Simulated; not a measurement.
# Cu2O4, r2SCAN: a self-consistent calculation at fixed positions

Program: an electronic-structure code (development build), plane waves with its own PAW datasets. The cell is a known structure type with other elements put in, then strained and with its atoms displaced. It was generated, and needn't be a real material.

## Input

Lengths are in Å, energies in eV and positions fractional. Keys for the starting density, mixing and convergence are left out.

```yaml
crystal:
  lattice:
    - [4.462275, 0.003087, -0.029193]
    - [0.003087, 4.488304, -0.01132]
    - [-0.020125, -0.007804, 3.029738]
  atoms:
    - { symbol: Cu, position: [0.999238, 0.003673, 0.992463], spin: 1.0 }
    - { symbol: Cu, position: [0.493527, 0.503576, 0.490361], spin: 1.0 }
    - { symbol: O, position: [0.305025, 0.312347, 0.993409] }
    - { symbol: O, position: [0.185515, 0.809079, 0.509823] }
    - { symbol: O, position: [0.694813, 0.685848, 0.004162] }
    - { symbol: O, position: [0.802325, 0.197937, 0.498274] }
kpoints:
  mp_grid: { grid: [4, 4, 6], shift: [0.5, 0.0, 0.0] }
magnetization:
  spin_polarized: true
scf:
  occupations: { method: fermi_dirac, width: 0.0427 }
hamiltonian:
  pseudopotentials: { kind: paw }
  xc: r2scan
basis:
  ecutwfc: 500
```

## Result

- Free energy: -15527.3013 eV per cell, -2587.8835 eV per atom (its zero depends on the PAW datasets)
- Energy extrapolated to zero smearing: -15527.2886 eV per cell
- Valence electrons: 62
- k-points at the start of the run: 48
- Spin: collinear
- Total spin moment of the cell: about 0.7 μB

Electrons near each atom are the smooth valence density's integral over a sphere (radii in Å: Cu 1.40, O 0.95). The spheres may overlap, only waves up to 11 Å⁻¹ are summed, and the values aren't ionic charges. The spin moments are the program's own, from other spheres that don't overlap.

| Atom | Electrons | Spin moment, μB |
|---|---|---|
| Cu 1 | 19.40 | 0.07 |
| Cu 2 | 19.48 | 0.06 |
| O 3 | 5.54 | 0.10 |
| O 4 | 5.55 | 0.11 |
| O 5 | 5.53 | 0.16 |
| O 6 | 5.53 | 0.16 |

Long-wave Fourier components of the smooth valence density, as its integral over the cell times exp(-iG·r), in electrons:

| h k l | d, Å | Re | Im |
|---|---|---|---|
| 0 1 0 | 4.488 | -0.47 | -0.11 |
| 1 0 0 | 4.462 | 0.22 | -0.45 |
| 1 1 0 | 3.167 | 31.5 | 0.11 |
| 1 -1 0 | 3.162 | 31.3 | 0.86 |
| 0 0 1 | 3.030 | 0.02 | 0.10 |
| 1 0 -1 | 2.522 | 20.4 | -0.99 |
| 0 1 -1 | 2.517 | 20.6 | -2.03 |
| 0 1 1 | 2.505 | 20.6 | 0.90 |
| 1 0 1 | 2.491 | 21.2 | 1.95 |
| 0 2 0 | 2.244 | 14.6 | -0.94 |
| 2 0 0 | 2.231 | 14.3 | 0.72 |
| 1 1 -1 | 2.203 | -11.5 | -0.55 |
| 1 -1 -1 | 2.194 | 11.5 | 0.08 |
| 1 -1 1 | 2.181 | 11.8 | -0.38 |

This state isn't known to be the ground state.
